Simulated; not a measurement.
# BaThO3, PBE with spin-orbit coupling: a self-consistent calculation at fixed positions

Program: an electronic-structure code (development build), plane waves with its own PAW datasets. The cell is strained, with displaced atoms. It was generated, and needn't be a real material.

## Input

Lengths are in Å, energies in eV and positions fractional. Keys for the starting density, mixing and convergence are left out.

```yaml
crystal:
  lattice:
    - [4.528792, -0.103083, 0.019727]
    - [-0.103083, 4.49738, 0.069359]
    - [0.019727, 0.069359, 4.534337]
  atoms:
    - { symbol: Ba, position: [0.02274, 0.008022, 0.017567] }
    - { symbol: Th, position: [0.495369, 0.471899, 0.497098] }
    - { symbol: O, position: [0.474783, 0.491539, 0.984834] }
    - { symbol: O, position: [0.98184, 0.515127, 0.478757] }
    - { symbol: O, position: [0.488609, 0.967048, 0.506715] }
kpoints:
  mp_grid: { grid: [4, 4, 4], shift: [0.0, 0.0, 0.5] }
magnetization:
  noncollinear: true
  spin_orbit: true
scf:
  occupations: { method: fermi_dirac, width: 0.0544 }
hamiltonian:
  pseudopotentials: { kind: paw_fr }
  xc: pbe
basis:
  ecutwfc: 420
```

## Result

- Free energy: -20972.2204 eV per cell, -4194.4441 eV per atom (its zero depends on the PAW datasets)
- Energy extrapolated to zero smearing: -20972.2204 eV per cell
- Valence electrons: 40
- k-points at the start of the run: 32
- Spin: spinor wavefunctions, with every site's spin moment under 0.01 μB

Electrons near each atom are the smooth valence density's integral over a sphere (radii in Å: Ba 1.40, Th 1.40, O 0.95). The spheres may overlap, only waves up to 11 Å⁻¹ are summed, and the values aren't ionic charges.

| Atom | Electrons |
|---|---|
| Ba 1 | 7.30 |
| Th 2 | 8.92 |
| O 3 | 5.70 |
| O 4 | 5.70 |
| O 5 | 5.71 |

Long-wave Fourier components of the smooth valence density, as the integral over the cell of the density times exp(-iG·r), in electrons:

| h k l | d, Å | Re | Im |
|---|---|---|---|
| 0 0 1 | 4.533 | -6.69 | -0.76 |
| 1 0 0 | 4.525 | -6.68 | -1.69 |
| 0 1 0 | 4.492 | -6.64 | -0.17 |
| 1 -1 0 | 3.264 | 3.80 | -0.91 |
| 0 1 1 | 3.241 | 3.64 | -1.05 |
| 1 0 1 | 3.218 | 3.76 | -3.02 |
| 1 0 -1 | 3.187 | 3.46 | 0.25 |
| 0 1 -1 | 3.142 | 3.29 | -1.13 |
| 1 1 0 | 3.117 | 3.15 | -0.20 |
| 1 -1 -1 | 2.668 | 12.2 | 0.54 |
| 1 -1 1 | 2.629 | 11.7 | 1.37 |
| 1 1 1 | 2.603 | 11.5 | 1.42 |
| 1 1 -1 | 2.535 | 11.4 | 0.56 |
| 0 0 2 | 2.266 | 14.1 | 1.04 |

This state isn't known to be the ground state.
